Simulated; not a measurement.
# Cd2Re4O8, RPBE: a self-consistent calculation at fixed positions

Program: an electronic-structure code (development build), plane waves with its own PAW datasets. The cell is a known structure type with other elements put in, at an estimated volume. It was generated, and needn't be a real material.

## Input

Lengths are in Å, energies in eV and positions fractional. Keys for the starting density, mixing and convergence are left out.

```yaml
crystal:
  lattice:
    - [0.0, 4.423141, 4.423141]
    - [4.423141, 0.0, 4.423141]
    - [4.423141, 4.423141, 0.0]
  atoms:
    - { symbol: Cd, position: [0.0, 0.0, 0.0] }
    - { symbol: Cd, position: [0.25, 0.25, 0.25] }
    - { symbol: Re, position: [0.625, 0.625, 0.625] }
    - { symbol: Re, position: [0.125, 0.625, 0.625] }
    - { symbol: Re, position: [0.625, 0.625, 0.125] }
    - { symbol: Re, position: [0.625, 0.125, 0.625] }
    - { symbol: O, position: [0.385, 0.385, 0.385] }
    - { symbol: O, position: [0.405, 0.865, 0.865] }
    - { symbol: O, position: [0.385, 0.385, 0.845] }
    - { symbol: O, position: [0.865, 0.405, 0.865] }
    - { symbol: O, position: [0.845, 0.385, 0.385] }
    - { symbol: O, position: [0.865, 0.865, 0.865] }
    - { symbol: O, position: [0.385, 0.845, 0.385] }
    - { symbol: O, position: [0.865, 0.865, 0.405] }
kpoints:
  mp_grid: { grid: [4, 4, 4], shift: [0.0, 0.0, 0.0] }
magnetization:
  spin_polarized: false
scf:
  occupations: { method: fermi_dirac }
  lower_state_search: "off"
hamiltonian:
  pseudopotentials: { kind: paw }
  xc: rpbe
basis:
  ecutwfc: 420
```

## Result

- Free energy: -64590.9309 eV per cell, -4613.6379 eV per atom (its zero depends on the PAW datasets)
- Energy extrapolated to zero smearing: -64590.7468 eV per cell
- Valence electrons: 148
- k-points at the start of the run: 8
- Spin: not polarised

Electrons near each atom are the smooth valence density's integral over a sphere (radii in Å: Cd 1.40, Re 1.40, O 0.95). The spheres may overlap, only waves up to 11 Å⁻¹ are summed, and the values aren't ionic charges.

| Atom | Electrons |
|---|---|
| Cd 1 | 19.12 |
| Cd 2 | 19.12 |
| Re 3 | 13.75 |
| Re 4 | 13.75 |
| Re 5 | 13.75 |
| Re 6 | 13.75 |
| O 7 | 5.75 |
| O 8 | 5.75 |
| O 9 | 5.75 |
| O 10 | 5.75 |
| O 11 | 5.75 |
| O 12 | 5.75 |
| O 13 | 5.75 |
| O 14 | 5.75 |

Long-wave Fourier components of the smooth valence density, as its integral over the cell times exp(-iG·r), in electrons:

| h k l | d, Å | Re | Im |
|---|---|---|---|
| 0 1 0 | 5.107 | -2.60 | 2.60 |
| 1 0 0 | 5.107 | -2.60 | 2.60 |
| 0 0 1 | 5.107 | -2.60 | 2.60 |
| 1 1 1 | 5.107 | -2.60 | -2.60 |
| 0 1 -1 | 3.128 | 28.2 | 0.00 |
| 1 0 -1 | 3.128 | 28.2 | 0.00 |
| 1 2 1 | 3.128 | 28.2 | 0.00 |
| 1 -1 0 | 3.128 | 28.2 | 0.00 |
| 2 1 1 | 3.128 | 28.2 | 0.00 |
| 1 1 2 | 3.128 | 28.2 | 0.00 |
| 0 2 1 | 2.667 | 21.9 | 21.9 |
| 1 1 -1 | 2.667 | 21.9 | -21.9 |
| 1 2 0 | 2.667 | 21.9 | 21.9 |
| 1 2 2 | 2.667 | 21.9 | -21.9 |

This state isn't known to be the ground state.
